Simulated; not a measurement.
# PCe3In, PBE: a self-consistent calculation at fixed positions

Program: an electronic-structure code (development build), plane waves with its own PAW datasets. The cell is a known structure type with other elements put in, then strained and with its atoms displaced. It was generated, and needn't be a real material.

## Input

Lengths are in Å, energies in eV and positions fractional. Keys for the starting density, mixing and convergence are left out.

```yaml
crystal:
  lattice:
    - [5.057373, -0.006411, 0.01211]
    - [-0.006411, 5.044, 0.008842]
    - [0.01211, 0.008842, 5.165983]
  atoms:
    - { symbol: P, position: [0.531599, 0.483389, 0.51292] }
    - { symbol: Ce, position: [0.490129, 0.497908, 0.001064] }
    - { symbol: Ce, position: [0.998878, 0.520534, 0.510869] }
    - { symbol: Ce, position: [0.479303, 0.005342, 0.515599] }
    - { symbol: In, position: [0.00893, 0.986184, 0.013303] }
kpoints:
  mp_grid: { grid: [4, 4, 4], shift: [0.5, 0.0, 0.5] }
magnetization:
  spin_polarized: true
scf:
  occupations: { method: fermi_dirac }
hamiltonian:
  pseudopotentials: { kind: paw }
  xc: pbe
basis:
  ecutwfc: 420
```

## Result

- Free energy: -26082.0612 eV per cell, -5216.4122 eV per atom (its zero depends on the PAW datasets)
- Energy extrapolated to zero smearing: -26081.8460 eV per cell
- Valence electrons: 54
- k-points at the start of the run: 32
- Spin: collinear
- Total spin moment of the cell: about 0.0 μB

Electrons near each atom are the smooth valence density's integral over a sphere (radii in Å: P 1.39, Ce 1.40, In 1.40). The spheres may overlap, only waves up to 11 Å⁻¹ are summed, and the values aren't ionic charges. The spin moments are the program's own, from other spheres that don't overlap.

| Atom | Electrons | Spin moment, μB |
|---|---|---|
| P 1 | 5.53 | 0.00 |
| Ce 2 | 9.50 | 0.02 |
| Ce 3 | 9.59 | 0.01 |
| Ce 4 | 9.57 | 0.01 |
| In 5 | 11.45 | 0.00 |

Long-wave Fourier components of the smooth valence density, as its integral over the cell times exp(-iG·r), in electrons:

| h k l | d, Å | Re | Im |
|---|---|---|---|
| 0 0 1 | 5.166 | -1.49 | 0.77 |
| 1 0 0 | 5.057 | -1.29 | -1.40 |
| 0 1 0 | 5.044 | -1.38 | 1.21 |
| 1 0 1 | 3.623 | 5.31 | -1.76 |
| 0 1 1 | 3.615 | 5.41 | -0.34 |
| 1 0 -1 | 3.605 | 5.32 | 0.42 |
| 0 1 -1 | 3.603 | 5.30 | 1.14 |
| 1 -1 0 | 3.576 | 5.34 | -3.50 |
| 1 1 0 | 3.567 | 5.45 | 0.61 |
| 1 1 1 | 2.943 | 18.7 | -0.60 |
| 1 -1 1 | 2.941 | 18.7 | -0.19 |
| 1 -1 -1 | 2.939 | 18.6 | 2.22 |
| 1 1 -1 | 2.927 | 18.5 | 1.81 |
| 0 0 2 | 2.583 | 17.6 | -2.48 |

This state isn't known to be the ground state. An open f shell has many self-consistent states, and a run often ends in a higher one.
